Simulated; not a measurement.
# B2Y, r2SCAN: a self-consistent calculation at fixed positions

Program: an electronic-structure code (development build), plane waves with its own PAW datasets. The cell is a known structure type with other elements put in, at an estimated volume. It was generated, and needn't be a real material.

## Input

Lengths are in Å, energies in eV and positions fractional. Keys for the starting density, mixing and convergence are left out.

```yaml
crystal:
  lattice:
    - [3.375951, 0.0, 0.0]
    - [-1.687975, 2.923659, 0.0]
    - [0.0, 0.0, 3.784505]
  atoms:
    - { symbol: B, position: [0.3333, 0.6667, 0.5] }
    - { symbol: B, position: [0.6666, 0.3333, 0.5] }
    - { symbol: "Y", position: [0.0, 0.0, 0.0] }
kpoints:
  mp_grid: { grid: [6, 6, 5], shift: [0.0, 0.0, 0.5] }
magnetization:
  spin_polarized: false
scf:
  occupations: { method: fermi_dirac }
  lower_state_search: "off"
hamiltonian:
  pseudopotentials: { kind: paw }
  xc: r2scan
basis:
  ecutwfc: 500
```

## Result

- Free energy: -4174.7129 eV per cell, -1391.5710 eV per atom (its zero depends on the PAW datasets)
- Energy extrapolated to zero smearing: -4174.7020 eV per cell
- Valence electrons: 17
- k-points at the start of the run: 39
- Spin: not polarised

Electrons near each atom are the smooth valence density's integral over a sphere (radii in Å: B 1.15, Y 1.40). The spheres may overlap, only waves up to 11 Å⁻¹ are summed, and the values aren't ionic charges.

| Atom | Electrons |
|---|---|
| B 1 | 2.89 |
| B 2 | 2.89 |
| Y 3 | 9.08 |

Long-wave Fourier components of the smooth valence density, as the integral over the cell of the density times exp(-iG·r), in electrons:

| h k l | d, Å | Re | Im |
|---|---|---|---|
| 0 0 1 | 3.784 | 2.94 | 0.00 |
| 1 0 0 | 2.924 | 3.73 | 0.00 |
| 1 -1 0 | 2.924 | 3.73 | 0.00 |
| 0 1 0 | 2.924 | 3.73 | 0.00 |
| 1 0 1 | 2.314 | 4.51 | 0.00 |
| 1 0 -1 | 2.314 | 4.51 | 0.00 |
| 1 -1 1 | 2.314 | 4.51 | 0.00 |
| 1 -1 -1 | 2.314 | 4.51 | 0.00 |
| 0 1 1 | 2.314 | 4.51 | 0.00 |
| 0 1 -1 | 2.314 | 4.51 | 0.00 |
| 0 0 2 | 1.892 | 3.10 | 0.00 |
| 2 -1 0 | 1.688 | 2.12 | 0.00 |
| 1 1 0 | 1.688 | 2.12 | 0.00 |
| 1 -2 0 | 1.688 | 2.12 | 0.00 |

This state isn't known to be the ground state.
